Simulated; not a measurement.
# F6MnTi, LDA +U with spin-orbit coupling: a self-consistent calculation at fixed positions

Program: an electronic-structure code (development build), plane waves with its own PAW datasets. The cell is a known structure type with other elements put in, at an estimated volume. It was generated, and needn't be a real material.

## Input

Lengths are in Å, energies in eV and positions fractional. Keys for the starting density, mixing and convergence are left out.

```yaml
crystal:
  lattice:
    - [5.092629, 0.0, 0.0]
    - [-2.546315, 4.41035, 0.0]
    - [-2.546315, 1.470117, 4.494055]
  atoms:
    - { symbol: F, position: [0.385, 0.96, 0.21] }
    - { symbol: F, position: [0.04, 0.215, 0.21] }
    - { symbol: F, position: [0.785, 0.615, 0.21] }
    - { symbol: F, position: [0.615, 0.04, 0.79] }
    - { symbol: F, position: [0.96, 0.785, 0.79] }
    - { symbol: F, position: [0.215, 0.385, 0.79] }
    - { symbol: Mn, position: [0.0, 0.0, 0.0], spin: 4.5, spin_axis: [1.0, 0.0, 0.0] }
    - { symbol: Ti, position: [0.5, 0.5, 0.5], spin: 1, spin_axis: [1.0, 0.0, 0.0] }
kpoints:
  mp_grid: { grid: [4, 4, 4], shift: [0.0, 0.0, 0.5] }
magnetization:
  noncollinear: true
  spin_orbit: true
scf:
  occupations: { method: methfessel_paxton, width: 0.1027 }
hamiltonian:
  pseudopotentials: { kind: paw_fr }
  xc: lda
  hubbard:
    projectors: all-electron-ortho-atomic
    sites:
      - { species: Mn, l: d, u_eff: 6.19 }
      - { species: Ti, l: d, u_eff: 1.08 }
total_charge: 1
basis:
  ecutwfc: 420
```

## Result

- Free energy: -11057.2232 eV per cell, -1382.1529 eV per atom (its zero depends on the PAW datasets)
- Energy extrapolated to zero smearing: -11057.2232 eV per cell
- Valence electrons: 68
- k-points at the start of the run: 32
- Spin: spinor wavefunctions
- Total spin moment of the cell: about (0.0, 0.0, -4.0) μB

Electrons near each atom are the smooth valence density's integral over a sphere (radii in Å: F 0.96, Mn 1.40, Ti 1.40). The spheres may overlap, only waves up to 11 Å⁻¹ are summed, and the values aren't ionic charges. The spin moments are the program's own, under a smooth weight round each atom that overlaps its neighbours', so an atom can show some of a neighbour's spin and they needn't add up to the total.

| Atom | Electrons | Spin moment (x, y, z), μB |
|---|---|---|
| F 1 | 6.66 | 0.00, 0.00, -0.23 |
| F 2 | 6.66 | 0.00, 0.00, -0.23 |
| F 3 | 6.66 | 0.00, 0.00, -0.23 |
| F 4 | 6.66 | 0.00, 0.00, -0.23 |
| F 5 | 6.66 | 0.00, 0.00, -0.23 |
| F 6 | 6.66 | 0.00, 0.00, -0.23 |
| Mn 7 | 16.55 | 0.01, 0.00, -2.87 |
| Ti 8 | 10.00 | 0.00, 0.00, -0.84 |

Eigenvalues of the Hubbard occupation matrices (spin and orbital together):

- Mn 7 3d: 0.11 0.11 0.11 0.26 0.26 0.46 0.46 0.99 0.99 0.99
- Ti 8 3d: 0.04 0.04 0.05 0.07 0.08 0.14 0.14 0.17 0.17 0.95

Long-wave Fourier components of the smooth valence density, as its integral over the cell times exp(-iG·r), in electrons:

| h k l | d, Å | Re | Im |
|---|---|---|---|
| 0 0 1 | 4.494 | 12.6 | 0.00 |
| 0 1 0 | 4.192 | 8.60 | 0.00 |
| 1 -1 -1 | 4.192 | 8.60 | 0.00 |
| 1 0 0 | 4.192 | 8.60 | 0.00 |
| 0 1 1 | 3.691 | 19.6 | 0.00 |
| 1 -1 0 | 3.691 | 19.6 | 0.00 |
| 1 0 -1 | 3.691 | 19.6 | 0.00 |
| 0 1 -1 | 2.678 | 17.5 | 0.00 |
| 1 -1 -2 | 2.678 | 17.5 | 0.00 |
| 1 0 1 | 2.678 | 17.5 | 0.00 |
| 1 -2 -1 | 2.546 | 1.47 | 0.00 |
| 1 1 0 | 2.546 | 1.47 | 0.00 |
| 2 -1 -1 | 2.546 | 1.47 | 0.00 |
| 0 1 2 | 2.300 | -1.10 | 0.00 |

This state isn't known to be the ground state.
